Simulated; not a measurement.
# Os4Se8, PBE: a self-consistent calculation at fixed positions

Program: an electronic-structure code (development build), plane waves with its own PAW datasets. The cell is strained, with displaced atoms. It was generated, and needn't be a real material.

## Input

Lengths are in Å, energies in eV and positions fractional. Keys for the starting density, mixing and convergence are left out.

```yaml
crystal:
  lattice:
    - [5.903538, 0.010677, 0.0114]
    - [0.010677, 5.970606, -0.044568]
    - [0.0114, -0.044568, 5.886519]
  atoms:
    - { symbol: Os, position: [0.995496, 0.998043, 0.000189] }
    - { symbol: Os, position: [0.508003, 0.008888, 0.49579] }
    - { symbol: Os, position: [0.500869, 0.49308, 0.999384] }
    - { symbol: Os, position: [0.996962, 0.510987, 0.496924] }
    - { symbol: Se, position: [0.383009, 0.379591, 0.384214] }
    - { symbol: Se, position: [0.119301, 0.615649, 0.886026] }
    - { symbol: Se, position: [0.877702, 0.120481, 0.614033] }
    - { symbol: Se, position: [0.614999, 0.885702, 0.120823] }
    - { symbol: Se, position: [0.620317, 0.615069, 0.615934] }
    - { symbol: Se, position: [0.877072, 0.383274, 0.116713] }
    - { symbol: Se, position: [0.116489, 0.88316, 0.380762] }
    - { symbol: Se, position: [0.385235, 0.12258, 0.877654] }
kpoints:
  mp_grid: { grid: [3, 3, 3], shift: [0.0, 0.0, 0.0] }
magnetization:
  spin_polarized: false
scf:
  occupations: { method: fermi_dirac }
  lower_state_search: "off"
hamiltonian:
  pseudopotentials: { kind: paw }
  xc: pbe
basis:
  ecutwfc: 420
```

## Result

- Free energy: -89292.2661 eV per cell, -7441.0222 eV per atom (its zero depends on the PAW datasets)
- Energy extrapolated to zero smearing: -89292.2509 eV per cell
- Valence electrons: 192
- k-points at the start of the run: 14
- Spin: not polarised

Electrons near each atom are the smooth valence density's integral over a sphere (radii in Å: Os 1.40, Se 1.40). The spheres may overlap, only waves up to 11 Å⁻¹ are summed, and the values aren't ionic charges.

| Atom | Electrons |
|---|---|
| Os 1 | 15.11 |
| Os 2 | 15.21 |
| Os 3 | 15.17 |
| Os 4 | 15.16 |
| Se 5 | 15.37 |
| Se 6 | 15.35 |
| Se 7 | 15.37 |
| Se 8 | 15.37 |
| Se 9 | 15.35 |
| Se 10 | 15.38 |
| Se 11 | 15.36 |
| Se 12 | 15.37 |

Long-wave Fourier components of the smooth valence density, as its integral over the cell times exp(-iG·r), in electrons:

| h k l | d, Å | Re | Im |
|---|---|---|---|
| 0 1 0 | 5.970 | -0.35 | -1.45 |
| 1 0 0 | 5.904 | -0.82 | 2.28 |
| 0 0 1 | 5.886 | -0.51 | -1.01 |
| 0 1 -1 | 4.223 | -1.35 | 0.69 |
| 1 1 0 | 4.205 | 0.22 | 3.66 |
| 1 -1 0 | 4.190 | -0.73 | -2.43 |
| 1 0 1 | 4.176 | 0.32 | -1.25 |
| 0 1 1 | 4.160 | 0.26 | -1.06 |
| 1 0 -1 | 4.160 | -0.10 | -0.53 |
| 1 -1 1 | 3.435 | 3.31 | 1.26 |
| 1 1 -1 | 3.434 | 4.39 | -0.39 |
| 1 1 1 | 3.409 | 3.59 | -0.35 |
| 1 -1 -1 | 3.392 | 2.95 | 0.14 |
| 0 2 0 | 2.985 | 44.0 | -1.31 |

This state isn't known to be the ground state.
